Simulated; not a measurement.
# Cl6ZnPt, PBE: a self-consistent calculation at fixed positions

Program: an electronic-structure code (development build), plane waves with its own PAW datasets. The cell is a known structure type with other elements put in, at an estimated volume. It was generated, and needn't be a real material.

## Input

Lengths are in Å, energies in eV and positions fractional. Keys for the starting density, mixing and convergence are left out.

```yaml
crystal:
  lattice:
    - [6.211505, 0.0, 0.0]
    - [-3.105752, 5.379323, 0.0]
    - [-3.105752, 1.793108, 5.915773]
  atoms:
    - { symbol: Cl, position: [0.248, 0.085, 0.787] }
    - { symbol: Cl, position: [0.915, 0.376, 0.787] }
    - { symbol: Cl, position: [0.624, 0.752, 0.787] }
    - { symbol: Cl, position: [0.752, 0.915, 0.213] }
    - { symbol: Cl, position: [0.085, 0.624, 0.213] }
    - { symbol: Cl, position: [0.376, 0.248, 0.213] }
    - { symbol: Zn, position: [0.5, 0.5, 0.5] }
    - { symbol: Pt, position: [0.0, 0.0, 0.0] }
kpoints:
  mp_grid: { grid: [4, 4, 3], shift: [0.0, 0.0, 0.5] }
magnetization:
  spin_polarized: false
scf:
  occupations: { method: fermi_dirac }
  lower_state_search: "off"
hamiltonian:
  pseudopotentials: { kind: paw }
  xc: pbe
basis:
  ecutwfc: 420
```

## Result

- Free energy: -22323.1218 eV per cell, -2790.3902 eV per atom (its zero depends on the PAW datasets)
- Energy extrapolated to zero smearing: -22323.1208 eV per cell
- Valence electrons: 72
- k-points at the start of the run: 26
- Spin: not polarised

Electrons near each atom are the smooth valence density's integral over a sphere (radii in Å: Cl 1.28, Zn 1.40, Pt 1.40). The spheres may overlap, only waves up to 11 Å⁻¹ are summed, and the values aren't ionic charges.

| Atom | Electrons |
|---|---|
| Cl 1 | 6.21 |
| Cl 2 | 6.21 |
| Cl 3 | 6.21 |
| Cl 4 | 6.21 |
| Cl 5 | 6.21 |
| Cl 6 | 6.21 |
| Zn 7 | 10.69 |
| Pt 8 | 17.19 |

Long-wave Fourier components of the smooth valence density, as its integral over the cell times exp(-iG·r), in electrons:

| h k l | d, Å | Re | Im |
|---|---|---|---|
| 0 0 1 | 5.916 | 13.0 | 0.00 |
| 1 0 0 | 5.148 | 6.32 | 0.00 |
| 1 -1 -1 | 5.148 | 6.32 | 0.00 |
| 0 1 0 | 5.148 | 6.32 | 0.00 |
| 0 1 1 | 4.600 | 26.3 | 0.00 |
| 1 0 -1 | 4.600 | 26.3 | 0.00 |
| 1 -1 0 | 4.600 | 26.3 | 0.00 |
| 1 0 1 | 3.423 | 19.1 | 0.00 |
| 0 1 -1 | 3.423 | 19.1 | 0.00 |
| 1 -1 -2 | 3.423 | 19.1 | 0.00 |
| 1 1 0 | 3.106 | 8.90 | 0.00 |
| 2 -1 -1 | 3.106 | 8.90 | 0.00 |
| 1 -2 -1 | 3.106 | 8.90 | 0.00 |
| 0 1 2 | 2.963 | 1.88 | 0.00 |

This state isn't known to be the ground state.
